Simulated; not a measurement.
# Sb3Tb, a composed functional: a self-consistent calculation at fixed positions

Program: an electronic-structure code (development build), plane waves with its own PAW datasets. The cell is a known structure type with other elements put in, at an estimated volume. It was generated, and needn't be a real material.

## Input

Lengths are in Å, energies in eV and positions fractional. Keys for the starting density, mixing and convergence are left out.

```yaml
crystal:
  lattice:
    - [4.89638, 0.0, 0.0]
    - [0.0, 4.89638, 0.0]
    - [0.0, 0.0, 4.89638]
  atoms:
    - { symbol: Sb, position: [0.0, 0.5, 0.5] }
    - { symbol: Sb, position: [0.5, 0.0, 0.5] }
    - { symbol: Sb, position: [0.5, 0.5, 0.0] }
    - { symbol: Tb, position: [0.0, 0.0, 0.0] }
kpoints:
  mp_grid: { grid: [4, 4, 4], shift: [0.5, 0.5, 0.5] }
magnetization:
  spin_polarized: false
scf:
  occupations: { method: fermi_dirac, width: 0.0305 }
  lower_state_search: "off"
hamiltonian:
  pseudopotentials: { kind: paw }
  xc:
    exchange: { pbe: { weight: 1.0, kappa: 0.464, mu: 0.1117 } }
    correlation: { pbe: { weight: 1.0, beta: 0.0783 } }
basis:
  ecutwfc: 420
```

## Result

- Free energy: -28934.8258 eV per cell, -7233.7065 eV per atom (its zero depends on the PAW datasets)
- Energy extrapolated to zero smearing: -28934.7321 eV per cell
- Valence electrons: 64
- k-points at the start of the run: 4
- Spin: not polarised

Electrons near each atom are the smooth valence density's integral over a sphere (radii in Å: Sb 1.40, Tb 1.40). The spheres may overlap, only waves up to 11 Å⁻¹ are summed, and the values aren't ionic charges.

| Atom | Electrons |
|---|---|
| Sb 1 | 12.93 |
| Sb 2 | 12.93 |
| Sb 3 | 12.93 |
| Tb 4 | 16.77 |

Long-wave Fourier components of the smooth valence density, as its integral over the cell times exp(-iG·r), in electrons:

| h k l | d, Å | Re | Im |
|---|---|---|---|
| 0 0 1 | 4.896 | 3.33 | 0.00 |
| 0 1 0 | 4.896 | 3.33 | 0.00 |
| 1 0 0 | 4.896 | 3.33 | 0.00 |
| 0 1 1 | 3.462 | 2.93 | 0.00 |
| 0 1 -1 | 3.462 | 2.93 | 0.00 |
| 1 0 1 | 3.462 | 2.93 | 0.00 |
| 1 0 -1 | 3.462 | 2.93 | 0.00 |
| 1 1 0 | 3.462 | 2.93 | 0.00 |
| 1 -1 0 | 3.462 | 2.93 | 0.00 |
| 1 1 1 | 2.827 | 36.2 | 0.00 |
| 1 1 -1 | 2.827 | 36.2 | 0.00 |
| 1 -1 1 | 2.827 | 36.2 | 0.00 |
| 1 -1 -1 | 2.827 | 36.2 | 0.00 |
| 0 0 2 | 2.448 | 31.7 | 0.00 |

This state isn't known to be the ground state.
